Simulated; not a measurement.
# Ba4Sb4Zn2, r2SCAN: a self-consistent calculation at fixed positions

Program: an electronic-structure code (development build), plane waves with its own PAW datasets. The cell is strained, with displaced atoms. It was generated, and needn't be a real material.

## Input

Lengths are in Å, energies in eV and positions fractional. Keys for the starting density, mixing and convergence are left out.

```yaml
crystal:
  lattice:
    - [-0.024143, 0.029059, 6.777835]
    - [6.804252, -3.471145, 3.349389]
    - [6.840715, 3.495355, -3.398417]
  atoms:
    - { symbol: Ba, position: [0.32864, 0.03263, 0.67624] }
    - { symbol: Ba, position: [0.716661, 0.92738, 0.36244] }
    - { symbol: Ba, position: [0.23999, 0.644887, 0.064046] }
    - { symbol: Ba, position: [0.818007, 0.344127, 0.939631] }
    - { symbol: Sb, position: [0.290185, 0.799753, 0.426674] }
    - { symbol: Sb, position: [0.711814, 0.187864, 0.557731] }
    - { symbol: Sb, position: [0.205356, 0.426898, 0.809788] }
    - { symbol: Sb, position: [0.802074, 0.568595, 0.160329] }
    - { symbol: Zn, position: [0.25979, 0.477688, 0.492001] }
    - { symbol: Zn, position: [0.738821, 0.499345, 0.499353] }
kpoints:
  mp_grid: { grid: [4, 3, 3], shift: [0.0, 0.5, 0.5] }
magnetization:
  spin_polarized: false
scf:
  occupations: { method: fermi_dirac }
  lower_state_search: "off"
hamiltonian:
  pseudopotentials: { kind: paw }
  xc: r2scan
basis:
  ecutwfc: 500
```

## Result

- Free energy: -56514.7631 eV per cell, -5651.4763 eV per atom (its zero depends on the PAW datasets)
- Energy extrapolated to zero smearing: -56514.7535 eV per cell
- Valence electrons: 124
- k-points at the start of the run: 19
- Spin: not polarised

Electrons near each atom are the smooth valence density's integral over a sphere (radii in Å: Ba 1.40, Sb 1.40, Zn 1.40). The spheres may overlap, only waves up to 11 Å⁻¹ are summed, and the values aren't ionic charges.

| Atom | Electrons |
|---|---|
| Ba 1 | 7.40 |
| Ba 2 | 7.40 |
| Ba 3 | 7.43 |
| Ba 4 | 7.42 |
| Sb 5 | 13.30 |
| Sb 6 | 13.34 |
| Sb 7 | 13.26 |
| Sb 8 | 13.30 |
| Zn 9 | 11.28 |
| Zn 10 | 11.30 |

Long-wave Fourier components of the smooth valence density, as its integral over the cell times exp(-iG·r), in electrons:

| h k l | d, Å | Re | Im |
|---|---|---|---|
| 0 1 1 | 6.822 | 15.3 | 2.15 |
| 0 0 1 | 6.234 | -28.3 | 0.16 |
| 0 1 0 | 6.216 | -31.1 | -0.07 |
| 1 0 -1 | 6.087 | -0.82 | -0.04 |
| 1 1 0 | 6.053 | 3.86 | -0.38 |
| 1 0 0 | 4.889 | -1.28 | -0.03 |
| 1 1 -1 | 4.847 | -4.95 | -1.57 |
| 1 -1 -1 | 3.979 | 19.9 | -1.06 |
| 1 1 1 | 3.969 | -22.9 | -6.36 |
| 1 0 -2 | 3.966 | -22.6 | 6.10 |
| 1 2 0 | 3.937 | 20.6 | 1.79 |
| 0 1 2 | 3.819 | -14.6 | 0.90 |
| 0 2 1 | 3.807 | -12.2 | -1.94 |
| 1 -1 -2 | 3.789 | 2.64 | -0.04 |

This state isn't known to be the ground state.
